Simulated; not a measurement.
# CaHg, a composed functional: a self-consistent calculation at fixed positions

Program: an electronic-structure code (development build), plane waves with its own PAW datasets. The cell is a known structure type with other elements put in, then strained and with its atoms displaced. It was generated, and needn't be a real material.

## Input

Lengths are in Å, energies in eV and positions fractional. Keys for the starting density, mixing and convergence are left out.

```yaml
crystal:
  lattice:
    - [-0.003525, 3.014609, 3.011379]
    - [3.003125, 0.004828, 3.003025]
    - [3.011478, 3.014608, -0.003524]
  atoms:
    - { symbol: Ca, position: [0.952484, 0.994487, 0.001686] }
    - { symbol: Hg, position: [0.493833, 0.455799, 0.554728] }
kpoints:
  mp_grid: { grid: [5, 5, 5], shift: [0.0, 0.0, 0.0] }
magnetization:
  spin_polarized: false
scf:
  occupations: { method: tetrahedron }
  lower_state_search: "off"
hamiltonian:
  pseudopotentials: { kind: paw }
  xc: { exchange: b88, correlation: lyp }
basis:
  ecutwfc: 420
```

## Result

- Free energy: -15664.1575 eV per cell, -7832.0788 eV per atom (its zero depends on the PAW datasets)
- Valence electrons: 30
- k-points at the start of the run: 63
- Spin: not polarised

Electrons near each atom are the smooth valence density's integral over a sphere (radii in Å: Ca 1.40, Hg 1.40). The spheres may overlap, only waves up to 11 Å⁻¹ are summed, and the values aren't ionic charges.

| Atom | Electrons |
|---|---|
| Ca 1 | 8.53 |
| Hg 2 | 18.73 |

Long-wave Fourier components of the smooth valence density, as its integral over the cell times exp(-iG·r), in electrons:

| h k l | d, Å | Re | Im |
|---|---|---|---|
| 1 0 0 | 3.480 | -7.97 | 1.32 |
| 0 0 1 | 3.480 | -6.88 | 4.66 |
| 1 1 1 | 3.475 | -8.02 | 2.39 |
| 0 1 0 | 3.467 | -7.15 | -3.62 |
| 1 0 1 | 3.012 | 17.3 | -2.21 |
| 0 1 1 | 3.009 | 18.1 | -0.70 |
| 1 1 0 | 3.009 | 17.2 | 5.71 |
| 1 0 -1 | 2.132 | 11.7 | 4.38 |
| 1 1 2 | 2.131 | 11.7 | -1.88 |
| 2 1 1 | 2.131 | 11.7 | 2.38 |
| 1 -1 0 | 2.127 | 12.0 | -0.99 |
| 0 1 -1 | 2.127 | 10.8 | 5.12 |
| 1 2 1 | 2.123 | 11.9 | 3.47 |
| 0 1 2 | 1.817 | -2.89 | 2.66 |

This state isn't known to be the ground state.
